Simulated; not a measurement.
# MnRh2Sn, r2SCAN: a self-consistent calculation at fixed positions

Program: an electronic-structure code (development build), plane waves with its own PAW datasets. The cell is strained, with displaced atoms. It was generated, and needn't be a real material.

## Input

Lengths are in Å, energies in eV and positions fractional. Keys for the starting density, mixing and convergence are left out.

```yaml
crystal:
  lattice:
    - [-0.095957, 3.054016, 2.943806]
    - [3.224227, -0.193903, 3.041751]
    - [3.106515, 3.034249, -0.07619]
  atoms:
    - { symbol: Mn, position: [0.997487, 0.001242, 0.008969] }
    - { symbol: Rh, position: [0.253845, 0.250704, 0.276372] }
    - { symbol: Rh, position: [0.73973, 0.709324, 0.790448] }
    - { symbol: Sn, position: [0.530095, 0.483558, 0.469363] }
kpoints:
  mp_grid: { grid: [5, 5, 5], shift: [0.0, 0.0, 0.5] }
magnetization:
  spin_polarized: false
scf:
  occupations: { method: fermi_dirac }
  lower_state_search: "off"
hamiltonian:
  pseudopotentials: { kind: paw }
  xc: r2scan
basis:
  ecutwfc: 500
```

## Result

- Free energy: -22771.8731 eV per cell, -5692.9683 eV per atom (its zero depends on the PAW datasets)
- Energy extrapolated to zero smearing: -22771.7252 eV per cell
- Valence electrons: 63
- k-points at the start of the run: 63
- Spin: not polarised

Electrons near each atom are the smooth valence density's integral over a sphere (radii in Å: Mn 1.40, Rh 1.40, Sn 1.40). The spheres may overlap, only waves up to 11 Å⁻¹ are summed, and the values aren't ionic charges.

| Atom | Electrons |
|---|---|
| Mn 1 | 14.43 |
| Rh 2 | 16.44 |
| Rh 3 | 16.43 |
| Sn 4 | 12.63 |

Long-wave Fourier components of the smooth valence density, as the integral over the cell of the density times exp(-iG·r), in electrons:

| h k l | d, Å | Re | Im |
|---|---|---|---|
| 0 1 0 | 3.765 | -1.14 | -1.50 |
| 1 0 0 | 3.606 | 1.18 | 1.92 |
| 0 0 1 | 3.589 | 3.35 | -2.66 |
| 1 1 1 | 3.468 | 5.33 | -1.72 |
| 0 1 1 | 3.208 | -3.45 | 3.76 |
| 1 0 1 | 3.132 | -2.74 | 3.84 |
| 1 1 0 | 3.027 | -2.46 | -3.75 |
| 1 -1 0 | 2.320 | 30.9 | -3.32 |
| 0 1 -1 | 2.240 | 28.9 | 4.97 |
| 1 2 1 | 2.206 | 28.8 | 1.67 |
| 1 0 -1 | 2.197 | 28.4 | 1.89 |
| 1 1 2 | 2.170 | 27.9 | -3.20 |
| 2 1 1 | 2.118 | 27.7 | -1.35 |
| 0 2 1 | 1.969 | 5.43 | -2.44 |

This state isn't known to be the ground state. Spin polarisation was switched off, and a magnetic state may lie much lower.
